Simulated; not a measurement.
# Pt4Gd2Sn2, a composed functional: a self-consistent calculation at fixed positions

Program: an electronic-structure code (development build), plane waves with its own PAW datasets. The cell is strained, with displaced atoms. It was generated, and needn't be a real material.

## Input

Lengths are in Å, energies in eV and positions fractional. Keys for the starting density, mixing and convergence are left out.

```yaml
crystal:
  lattice:
    - [2.336679, 3.956739, -0.034183]
    - [-2.264744, 3.915207, -0.049795]
    - [0.031235, -0.097002, 9.300663]
  atoms:
    - { symbol: Pt, position: [0.309047, 0.405567, 0.590148] }
    - { symbol: Pt, position: [0.648747, 0.69955, 0.070021] }
    - { symbol: Pt, position: [0.334301, 0.283051, 0.919784] }
    - { symbol: Pt, position: [0.70159, 0.669208, 0.412113] }
    - { symbol: Gd, position: [0.293931, 0.39445, 0.227488] }
    - { symbol: Gd, position: [0.685379, 0.623234, 0.754071] }
    - { symbol: Sn, position: [0.009438, 0.971055, 0.997083] }
    - { symbol: Sn, position: [0.983101, 0.03513, 0.496683] }
kpoints:
  mp_grid: { grid: [5, 5, 2], shift: [0.0, 0.0, 0.0] }
magnetization:
  spin_polarized: false
scf:
  occupations: { method: fermi_dirac }
  lower_state_search: standard
hamiltonian:
  pseudopotentials: { kind: paw }
  xc: { exchange: r2scan, correlation: pbe }
basis:
  ecutwfc: 500
```

## Result

- Free energy: -80897.0224 eV per cell, -10112.1278 eV per atom (its zero depends on the PAW datasets)
- Energy extrapolated to zero smearing: -80896.8456 eV per cell
- Valence electrons: 136
- k-points at the start of the run: 26
- Spin: not polarised

Electrons near each atom are the smooth valence density's integral over a sphere (radii in Å: Pt 1.40, Gd 1.40, Sn 1.40). The spheres may overlap, only waves up to 11 Å⁻¹ are summed, and the values aren't ionic charges.

| Atom | Electrons |
|---|---|
| Pt 1 | 17.05 |
| Pt 2 | 17.17 |
| Pt 3 | 17.15 |
| Pt 4 | 17.04 |
| Gd 5 | 15.86 |
| Gd 6 | 15.88 |
| Sn 7 | 12.46 |
| Sn 8 | 12.35 |

Long-wave Fourier components of the smooth valence density, as the integral over the cell of the density times exp(-iG·r), in electrons:

| h k l | d, Å | Re | Im |
|---|---|---|---|
| 0 0 1 | 9.299 | 4.24 | 1.31 |
| 0 0 2 | 4.649 | 23.9 | -1.44 |
| 1 0 0 | 4.004 | -12.4 | -0.58 |
| 0 1 0 | 3.941 | -24.4 | 4.55 |
| 1 1 0 | 3.935 | -19.6 | 1.42 |
| 1 0 -1 | 3.684 | -5.70 | -1.72 |
| 1 0 1 | 3.671 | -6.18 | -5.57 |
| 1 1 -1 | 3.652 | -8.26 | -2.83 |
| 0 1 -1 | 3.650 | 1.95 | 0.73 |
| 0 1 1 | 3.607 | 11.6 | -1.73 |
| 1 1 1 | 3.596 | -3.50 | 0.86 |
| 0 0 3 | 3.100 | 0.59 | -0.73 |
| 1 0 -2 | 3.041 | 20.3 | -0.89 |
| 1 1 -2 | 3.035 | 4.14 | 4.76 |

This state isn't known to be the ground state. Spin polarisation was switched off, and a magnetic state may lie much lower.
